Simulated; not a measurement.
# DyC2Ni, a composed functional: a self-consistent calculation at fixed positions

Program: an electronic-structure code (development build), plane waves with its own PAW datasets. The cell is a slab in vacuum. It was generated, and needn't be a real material.

## Input

Lengths are in Å, energies in eV and positions fractional. Keys for the starting density, mixing and convergence are left out.

```yaml
crystal:
  lattice:
    - [5.26466, 0.0, 0.0]
    - [0.892417, -3.793927, 0.0]
    - [0.0, 0.0, 18.62249227]
  atoms:
    - { symbol: Dy, position: [0.909734, 0.029014, 0.4575248] }
    - { symbol: C, position: [0.391352, 0.192703, 0.4564373] }
    - { symbol: C, position: [0.739059, 0.592776, 0.54356271] }
    - { symbol: Ni, position: [0.45897, 0.641061, 0.47721265] }
kpoints:
  mp_grid: { grid: [4, 5, 1], shift: [0.5, 0.5, 0.0] }
magnetization:
  spin_polarized: false
scf:
  occupations: { method: fermi_dirac }
hamiltonian:
  pseudopotentials: { kind: paw }
  xc: { exchange: r2scan, correlation: pbe }
efield:
  axis: 3
  dipole_correction: true
basis:
  ecutwfc: 500
```

## Result

- Free energy: -16953.0349 eV per cell, -4238.2587 eV per atom (its zero depends on the PAW datasets)
- Energy extrapolated to zero smearing: -16952.8467 eV per cell
- Valence electrons: 46
- k-points at the start of the run: 10
- Spin: not polarised

Electrons near each atom are the smooth valence density's integral over a sphere (radii in Å: Dy 1.40, C 1.06, Ni 1.38). The spheres may overlap, only waves up to 11 Å⁻¹ are summed, and the values aren't ionic charges.

| Atom | Electrons |
|---|---|
| Dy 1 | 17.71 |
| C 2 | 3.44 |
| C 3 | 3.29 |
| Ni 4 | 17.97 |

Long-wave Fourier components of the smooth valence density, as its integral over the cell times exp(-iG·r), in electrons:

| h k l | d, Å | Re | Im |
|---|---|---|---|
| 0 0 1 | 18.622 | -44.3 | -7.64 |
| 0 0 2 | 9.311 | 39.3 | 14.3 |
| 0 0 3 | 6.207 | -32.2 | -19.5 |
| 1 0 0 | 5.125 | -4.84 | 5.84 |
| 1 0 1 | 4.941 | 5.19 | -6.10 |
| 1 0 -1 | 4.941 | 4.82 | -4.85 |
| 0 0 4 | 4.656 | 23.9 | 22.7 |
| 1 0 2 | 4.490 | -5.87 | 5.52 |
| 1 0 -2 | 4.490 | -5.09 | 3.34 |
| 1 0 3 | 3.952 | 6.78 | -4.14 |
| 1 0 -3 | 3.952 | 5.58 | -1.64 |
| 0 1 0 | 3.794 | 3.36 | 7.67 |
| 0 0 5 | 3.724 | -15.7 | -24.0 |
| 0 1 1 | 3.718 | -3.16 | -10.9 |

This state isn't known to be the ground state.
